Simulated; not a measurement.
# Fe2Cl2O2, a composed functional: a self-consistent calculation at fixed positions

Program: an electronic-structure code (development build), plane waves with its own PAW datasets. The cell is a known structure type with other elements put in, at an estimated volume. It was generated, and needn't be a real material.

## Input

Lengths are in Å, energies in eV and positions fractional. Keys for the starting density, mixing and convergence are left out.

```yaml
crystal:
  lattice:
    - [3.73053662, 0.0, 0.0]
    - [0.0, 3.32696934, 0.0]
    - [0.0, 0.0, 7.90401276]
  atoms:
    - { symbol: Fe, position: [0.0, 0.5, 0.122] }
    - { symbol: Fe, position: [0.5, 0.0, 0.878] }
    - { symbol: Cl, position: [0.0, 0.0, 0.32] }
    - { symbol: Cl, position: [0.5, 0.5, 0.68] }
    - { symbol: O, position: [0.0, 0.0, 0.935] }
    - { symbol: O, position: [0.5, 0.5, 0.065] }
kpoints:
  mp_grid: { grid: [5, 5, 3], shift: [0.5, 0.0, 0.0] }
magnetization:
  spin_polarized: false
scf:
  occupations: { method: fermi_dirac, width: 0.0444 }
  lower_state_search: "off"
hamiltonian:
  pseudopotentials: { kind: paw }
  xc: { exchange: r2scan, correlation: pbe }
basis:
  ecutwfc: 500
```

## Result

- Free energy: -12274.9617 eV per cell, -2045.8269 eV per atom (its zero depends on the PAW datasets)
- Energy extrapolated to zero smearing: -12274.9290 eV per cell
- Valence electrons: 58
- k-points at the start of the run: 18
- Spin: not polarised

Electrons near each atom are the smooth valence density's integral over a sphere (radii in Å: Fe 1.40, Cl 1.28, O 0.95). The spheres may overlap, only waves up to 11 Å⁻¹ are summed, and the values aren't ionic charges.

| Atom | Electrons |
|---|---|
| Fe 1 | 15.91 |
| Fe 2 | 15.91 |
| Cl 3 | 6.25 |
| Cl 4 | 6.25 |
| O 5 | 5.67 |
| O 6 | 5.67 |

Long-wave Fourier components of the smooth valence density, as its integral over the cell times exp(-iG·r), in electrons:

| h k l | d, Å | Re | Im |
|---|---|---|---|
| 0 0 1 | 7.904 | 26.8 | 0.00 |
| 0 0 2 | 3.952 | 1.83 | 0.00 |
| 1 0 1 | 3.374 | 0.00 | -20.1 |
| 1 0 -1 | 3.374 | 0.00 | 20.1 |
| 0 1 1 | 3.066 | 0.00 | 12.9 |
| 0 1 -1 | 3.066 | 0.00 | -12.9 |
| 1 0 2 | 2.713 | 0.00 | -10.8 |
| 1 0 -2 | 2.713 | 0.00 | 10.8 |
| 0 0 3 | 2.635 | -5.81 | 0.00 |
| 0 1 2 | 2.545 | 0.00 | 30.2 |
| 0 1 -2 | 2.545 | 0.00 | -30.2 |
| 1 1 0 | 2.483 | -7.39 | 0.00 |
| 1 -1 0 | 2.483 | -7.39 | 0.00 |
| 1 1 1 | 2.369 | -9.11 | 0.00 |

This state isn't known to be the ground state.
